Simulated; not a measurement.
# Ag2Ga2Se4, PBE: a self-consistent calculation at fixed positions

Program: an electronic-structure code (development build), plane waves with its own PAW datasets. The cell is a slab in vacuum. It was generated, and needn't be a real material.

## Input

Lengths are in Å, energies in eV and positions fractional. Keys for the starting density, mixing and convergence are left out.

```yaml
crystal:
  lattice:
    - [6.08552, 0.0, 0.0]
    - [3.05775, -10.575008, 0.0]
    - [0.0, 0.0, 11.066876]
  atoms:
    - { symbol: Ag, position: [0.825262, 0.338983, 0.17882] }
    - { symbol: Ag, position: [0.628592, 0.751287, 0.118697] }
    - { symbol: Ga, position: [0.404769, 0.104634, 0.052368] }
    - { symbol: Ga, position: [0.020193, 0.950833, 0.220767] }
    - { symbol: Se, position: [0.326047, 0.897341, 0.05929] }
    - { symbol: Se, position: [0.456168, 0.532195, 0.115886] }
    - { symbol: Se, position: [0.726049, 0.111641, 0.223887] }
    - { symbol: Se, position: [0.217666, 0.262284, 0.026016] }
kpoints:
  mp_grid: { grid: [3, 2, 1], shift: [0.5, 0.0, 0.0] }
magnetization:
  spin_polarized: false
scf:
  occupations: { method: fermi_dirac }
  lower_state_search: "off"
hamiltonian:
  pseudopotentials: { kind: paw }
  xc: pbe
basis:
  ecutwfc: 420
```

## Result

- Free energy: -44617.7481 eV per cell, -5577.2185 eV per atom (its zero depends on the PAW datasets)
- Energy extrapolated to zero smearing: -44617.6081 eV per cell
- Valence electrons: 128
- k-points at the start of the run: 4
- Spin: not polarised

Electrons near each atom are the smooth valence density's integral over a sphere (radii in Å: Ag 1.40, Ga 1.40, Se 1.40). The spheres may overlap, only waves up to 11 Å⁻¹ are summed, and the values aren't ionic charges.

| Atom | Electrons |
|---|---|
| Ag 1 | 17.83 |
| Ag 2 | 18.11 |
| Ga 3 | 12.96 |
| Ga 4 | 12.03 |
| Se 5 | 15.25 |
| Se 6 | 14.71 |
| Se 7 | 15.09 |
| Se 8 | 15.62 |

Long-wave Fourier components of the smooth valence density, as its integral over the cell times exp(-iG·r), in electrons:

| h k l | d, Å | Re | Im |
|---|---|---|---|
| 0 0 1 | 11.067 | 79.3 | -79.0 |
| 0 1 0 | 10.575 | 19.8 | -14.1 |
| 0 1 1 | 7.646 | 0.98 | -17.2 |
| 0 1 -1 | 7.646 | 15.0 | 6.06 |
| 1 1 0 | 5.850 | 6.33 | -25.8 |
| 1 0 0 | 5.846 | -21.8 | 2.68 |
| 0 0 2 | 5.533 | 1.30 | -73.1 |
| 0 2 0 | 5.287 | -6.30 | 6.87 |
| 1 1 1 | 5.172 | -24.3 | -46.8 |
| 1 1 -1 | 5.172 | -2.57 | -3.48 |
| 1 0 1 | 5.169 | -3.22 | -10.8 |
| 1 0 -1 | 5.169 | -47.2 | -22.8 |
| 0 1 2 | 4.903 | 1.53 | 3.28 |
| 0 1 -2 | 4.903 | -5.41 | 2.82 |

This state isn't known to be the ground state.
